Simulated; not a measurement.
# B2Sn2Zn3Ti, a composed functional: a self-consistent calculation at fixed positions

Program: an electronic-structure code (development build), plane waves with its own PAW datasets. The cell is a stack of two films. It was generated, and needn't be a real material.

## Input

Lengths are in Å, energies in eV and positions fractional. Keys for the starting density, mixing and convergence are left out.

```yaml
crystal:
  lattice:
    - [3.663293, 0.058225, 0.123862]
    - [0.058225, 3.616385, -0.022176]
    - [0.36767, -0.065826, 10.754783]
  atoms:
    - { symbol: B, position: [0.138086, 0.286039, 0.064932] }
    - { symbol: B, position: [0.1406, 0.311087, 0.294183] }
    - { symbol: Sn, position: [0.618877, 0.761063, 0.180884] }
    - { symbol: Sn, position: [0.62958, 0.753206, 0.409099] }
    - { symbol: Zn, position: [0.734766, 0.932387, 0.835452] }
    - { symbol: Zn, position: [0.71576, 0.439986, 0.597719] }
    - { symbol: Zn, position: [0.24645, 0.404857, 0.843732] }
    - { symbol: Ti, position: [0.23204, 0.943091, 0.610246] }
kpoints:
  mp_grid: { grid: [5, 5, 2], shift: [0.5, 0.5, 0.0] }
magnetization:
  spin_polarized: false
scf:
  occupations: { method: fermi_dirac, width: 0.0263 }
  lower_state_search: "off"
hamiltonian:
  pseudopotentials: { kind: paw }
  xc: { exchange: rpbe, correlation: lda }
basis:
  ecutwfc: 420
```

## Result

- Free energy: -25092.8467 eV per cell, -3136.6058 eV per atom (its zero depends on the PAW datasets)
- Energy extrapolated to zero smearing: -25092.8373 eV per cell
- Valence electrons: 82
- k-points at the start of the run: 26
- Spin: not polarised

Electrons near each atom are the smooth valence density's integral over a sphere (radii in Å: B 1.15, Sn 1.40, Zn 1.40, Ti 1.40). The spheres may overlap, only waves up to 11 Å⁻¹ are summed, and the values aren't ionic charges.

| Atom | Electrons |
|---|---|
| B 1 | 2.22 |
| B 2 | 2.34 |
| Sn 3 | 12.29 |
| Sn 4 | 12.54 |
| Zn 5 | 11.23 |
| Zn 6 | 11.70 |
| Zn 7 | 11.28 |
| Ti 8 | 10.95 |

Long-wave Fourier components of the smooth valence density, as its integral over the cell times exp(-iG·r), in electrons:

| h k l | d, Å | Re | Im |
|---|---|---|---|
| 0 0 1 | 10.736 | -9.69 | 10.5 |
| 0 0 2 | 5.368 | -6.65 | 0.38 |
| 1 0 0 | 3.655 | -13.0 | 11.3 |
| 0 1 0 | 3.615 | -0.28 | 13.6 |
| 0 0 3 | 3.579 | -17.5 | 11.1 |
| 1 0 1 | 3.535 | 11.2 | 1.70 |
| 0 1 -1 | 3.440 | -11.1 | -6.14 |
| 0 1 1 | 3.412 | 13.3 | -4.35 |
| 1 0 -1 | 3.390 | -3.50 | -12.0 |
| 1 0 2 | 3.122 | 0.91 | -0.65 |
| 0 1 -2 | 3.018 | -1.93 | -2.75 |
| 0 1 2 | 2.979 | -3.02 | -1.37 |
| 1 0 -2 | 2.930 | 1.33 | 0.03 |
| 0 0 4 | 2.684 | -27.8 | -9.05 |

This state isn't known to be the ground state.
